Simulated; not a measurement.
# Rb2Au2Se2, PBE: a self-consistent calculation at fixed positions

Program: an electronic-structure code (development build), plane waves with its own PAW datasets. The cell is a known structure type with other elements put in, at an estimated volume. It was generated, and needn't be a real material.

## Input

Lengths are in Å, energies in eV and positions fractional. Keys for the starting density, mixing and convergence are left out.

```yaml
crystal:
  lattice:
    - [3.391979, 4.148136, 0.0]
    - [3.391979, -4.148136, 0.0]
    - [0.0, 0.0, -6.740018]
  atoms:
    - { symbol: Rb, position: [0.3753, 0.6247, 0.75] }
    - { symbol: Rb, position: [0.6247, 0.3753, 0.25] }
    - { symbol: Au, position: [0.0, 0.0, 0.0] }
    - { symbol: Au, position: [0.0, 0.0, 0.5] }
    - { symbol: Se, position: [0.8, 0.2, 0.75] }
    - { symbol: Se, position: [0.2, 0.8, 0.25] }
kpoints:
  mp_grid: { grid: [4, 4, 3], shift: [0.0, 0.0, 0.5] }
magnetization:
  spin_polarized: false
scf:
  occupations: { method: fermi_dirac }
  lower_state_search: "off"
hamiltonian:
  pseudopotentials: { kind: paw }
  xc: pbe
basis:
  ecutwfc: 420
```

## Result

- Free energy: -43775.8042 eV per cell, -7295.9674 eV per atom (its zero depends on the PAW datasets)
- Energy extrapolated to zero smearing: -43775.8042 eV per cell
- Valence electrons: 88
- k-points at the start of the run: 14
- Spin: not polarised

Electrons near each atom are the smooth valence density's integral over a sphere (radii in Å: Rb 1.40, Au 1.40, Se 1.40). The spheres may overlap, only waves up to 11 Å⁻¹ are summed, and the values aren't ionic charges.

| Atom | Electrons |
|---|---|
| Rb 1 | 7.46 |
| Rb 2 | 7.46 |
| Au 3 | 17.98 |
| Au 4 | 17.98 |
| Se 5 | 15.28 |
| Se 6 | 15.28 |

Long-wave Fourier components of the smooth valence density, as its integral over the cell times exp(-iG·r), in electrons:

| h k l | d, Å | Re | Im |
|---|---|---|---|
| 0 1 0 | 5.252 | 31.4 | 0.00 |
| 1 0 0 | 5.252 | 31.4 | 0.00 |
| 1 -1 0 | 4.148 | 8.16 | 0.00 |
| 0 1 1 | 4.143 | 16.5 | 0.00 |
| 0 1 -1 | 4.143 | -16.5 | 0.00 |
| 1 0 1 | 4.143 | -16.5 | 0.00 |
| 1 0 -1 | 4.143 | 16.5 | 0.00 |
| 1 -1 1 | 3.533 | -24.0 | 0.00 |
| 1 -1 -1 | 3.533 | 24.0 | 0.00 |
| 1 1 0 | 3.392 | 58.5 | 0.00 |
| 0 0 2 | 3.370 | -7.38 | 0.00 |
| 0 1 2 | 2.836 | 21.4 | 0.00 |
| 0 1 -2 | 2.836 | 21.4 | 0.00 |
| 1 0 2 | 2.836 | 21.4 | 0.00 |

This state isn't known to be the ground state.
